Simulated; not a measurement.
# Ba3P3Na3, r2SCAN: a self-consistent calculation at fixed positions

Program: an electronic-structure code (development build), plane waves with its own PAW datasets. The cell is strained, with displaced atoms. It was generated, and needn't be a real material.

## Input

Lengths are in Å, energies in eV and positions fractional. Keys for the starting density, mixing and convergence are left out.

```yaml
crystal:
  lattice:
    - [4.097606, 6.919986, -0.014537]
    - [-4.086939, 6.913828, 0.076636]
    - [-0.053693, 0.021114, 4.552562]
  atoms:
    - { symbol: Ba, position: [0.599152, 0.417451, 0.493897] }
    - { symbol: Ba, position: [0.419392, 0.03034, 0.459526] }
    - { symbol: Ba, position: [0.00576, 0.585236, 0.529231] }
    - { symbol: P, position: [0.334794, 0.331935, 0.021555] }
    - { symbol: P, position: [0.660028, 0.687364, 0.061098] }
    - { symbol: Na, position: [0.23252, 0.756487, 0.00193] }
    - { symbol: Na, position: [0.72519, 0.01156, 0.018186] }
    - { symbol: Na, position: [0.024513, 0.224946, 0.020783] }
    - { symbol: P, position: [0.985891, 0.016775, 0.546369] }
kpoints:
  mp_grid: { grid: [3, 3, 4], shift: [0.5, 0.5, 0.0] }
magnetization:
  spin_polarized: false
scf:
  occupations: { method: fermi_dirac }
  lower_state_search: "off"
hamiltonian:
  pseudopotentials: { kind: paw }
  xc: r2scan
basis:
  ecutwfc: 500
```

## Result

- Free energy: -24644.8648 eV per cell, -2738.3183 eV per atom (its zero depends on the PAW datasets)
- Energy extrapolated to zero smearing: -24644.8647 eV per cell
- Valence electrons: 72
- k-points at the start of the run: 19
- Spin: not polarised

Electrons near each atom are the smooth valence density's integral over a sphere (radii in Å: Ba 1.40, P 1.39, Na 1.40). The spheres may overlap, only waves up to 11 Å⁻¹ are summed, and the values aren't ionic charges.

| Atom | Electrons |
|---|---|
| Ba 1 | 7.37 |
| Ba 2 | 7.41 |
| Ba 3 | 7.36 |
| P 4 | 4.47 |
| P 5 | 4.39 |
| Na 6 | 8.28 |
| Na 7 | 8.34 |
| Na 8 | 8.32 |
| P 9 | 4.33 |

Long-wave Fourier components of the smooth valence density, as the integral over the cell of the density times exp(-iG·r), in electrons:

| h k l | d, Å | Re | Im |
|---|---|---|---|
| 1 0 0 | 7.048 | 2.15 | -0.49 |
| 0 1 0 | 7.038 | 4.57 | -2.10 |
| 1 1 0 | 6.917 | 1.01 | 1.64 |
| 0 0 1 | 4.551 | 8.71 | -3.38 |
| 1 -1 0 | 4.091 | -3.76 | 3.45 |
| 2 1 0 | 4.020 | -2.18 | -5.92 |
| 1 2 0 | 4.014 | -5.88 | 5.08 |
| 0 1 1 | 3.865 | 6.22 | -0.59 |
| 1 0 -1 | 3.850 | 3.82 | -5.00 |
| 1 1 1 | 3.818 | 3.09 | 2.10 |
| 1 0 1 | 3.797 | 5.16 | 0.87 |
| 1 1 -1 | 3.786 | 6.17 | -1.63 |
| 0 1 -1 | 3.780 | 8.13 | 2.08 |
| 2 0 0 | 3.524 | 1.47 | -6.18 |

This state isn't known to be the ground state.
